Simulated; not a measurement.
# Mn4Dy2Si4, PBE: a self-consistent calculation at fixed positions

Program: an electronic-structure code (development build), plane waves with its own PAW datasets. The cell is disordered. It was generated, and needn't be a real material.

## Input

Lengths are in Å, energies in eV and positions fractional. Keys for the starting density, mixing and convergence are left out.

```yaml
crystal:
  lattice:
    - [5.420752, 1.453649, 0.04089]
    - [-0.026642, 5.536018, 0.104685]
    - [0.66216, -0.404765, 5.370047]
  atoms:
    - { symbol: Mn, position: [0.361575, 0.91922, 0.10148] }
    - { symbol: Mn, position: [0.961024, 0.248, 0.210911] }
    - { symbol: Mn, position: [0.667414, 0.873624, 0.444571] }
    - { symbol: Mn, position: [0.237867, 0.51729, 0.07817] }
    - { symbol: Dy, position: [0.628323, 0.375449, 0.681954] }
    - { symbol: Dy, position: [0.856308, 0.870776, 0.905631] }
    - { symbol: Si, position: [0.105594, 0.204251, 0.772082] }
    - { symbol: Si, position: [0.551831, 0.228467, 0.227502] }
    - { symbol: Si, position: [0.009734, 0.54591, 0.507131] }
    - { symbol: Si, position: [0.312423, 0.723545, 0.470821] }
kpoints:
  mp_grid: { grid: [4, 4, 4], shift: [0.5, 0.5, 0.0] }
magnetization:
  spin_polarized: false
scf:
  occupations: { method: fermi_dirac }
  lower_state_search: "off"
hamiltonian:
  pseudopotentials: { kind: paw }
  xc: pbe
basis:
  ecutwfc: 420
```

## Result

- Free energy: -39339.0961 eV per cell, -3933.9096 eV per atom (its zero depends on the PAW datasets)
- Energy extrapolated to zero smearing: -39338.3304 eV per cell
- Valence electrons: 116
- k-points at the start of the run: 32
- Spin: not polarised

Electrons near each atom are the smooth valence density's integral over a sphere (radii in Å: Mn 1.40, Dy 1.40, Si 1.40). The spheres may overlap, only waves up to 11 Å⁻¹ are summed, and the values aren't ionic charges.

| Atom | Electrons |
|---|---|
| Mn 1 | 14.69 |
| Mn 2 | 14.80 |
| Mn 3 | 14.72 |
| Mn 4 | 14.80 |
| Dy 5 | 18.23 |
| Dy 6 | 18.25 |
| Si 7 | 3.46 |
| Si 8 | 3.88 |
| Si 9 | 4.01 |
| Si 10 | 3.74 |

Long-wave Fourier components of the smooth valence density, as the integral over the cell of the density times exp(-iG·r), in electrons:

| h k l | d, Å | Re | Im |
|---|---|---|---|
| 1 0 0 | 5.386 | -1.26 | 13.5 |
| 0 0 1 | 5.375 | 15.4 | -7.08 |
| 0 1 0 | 5.335 | 5.58 | 2.56 |
| 1 1 0 | 4.413 | 2.33 | 6.92 |
| 1 0 1 | 4.066 | -5.98 | -25.8 |
| 0 1 -1 | 3.962 | 6.20 | 12.5 |
| 0 1 1 | 3.632 | 3.94 | -1.85 |
| 1 0 -1 | 3.588 | 32.1 | -13.6 |
| 1 1 1 | 3.462 | -13.3 | 19.6 |
| 1 -1 0 | 3.373 | -0.82 | 16.2 |
| 1 1 -1 | 3.361 | 17.5 | -5.28 |
| 1 -1 1 | 3.045 | 25.5 | 21.7 |
| 2 1 0 | 2.706 | -9.26 | 3.24 |
| 1 -1 -1 | 2.700 | -24.4 | -10.3 |

This state isn't known to be the ground state. Spin polarisation was switched off, and a magnetic state may lie much lower.
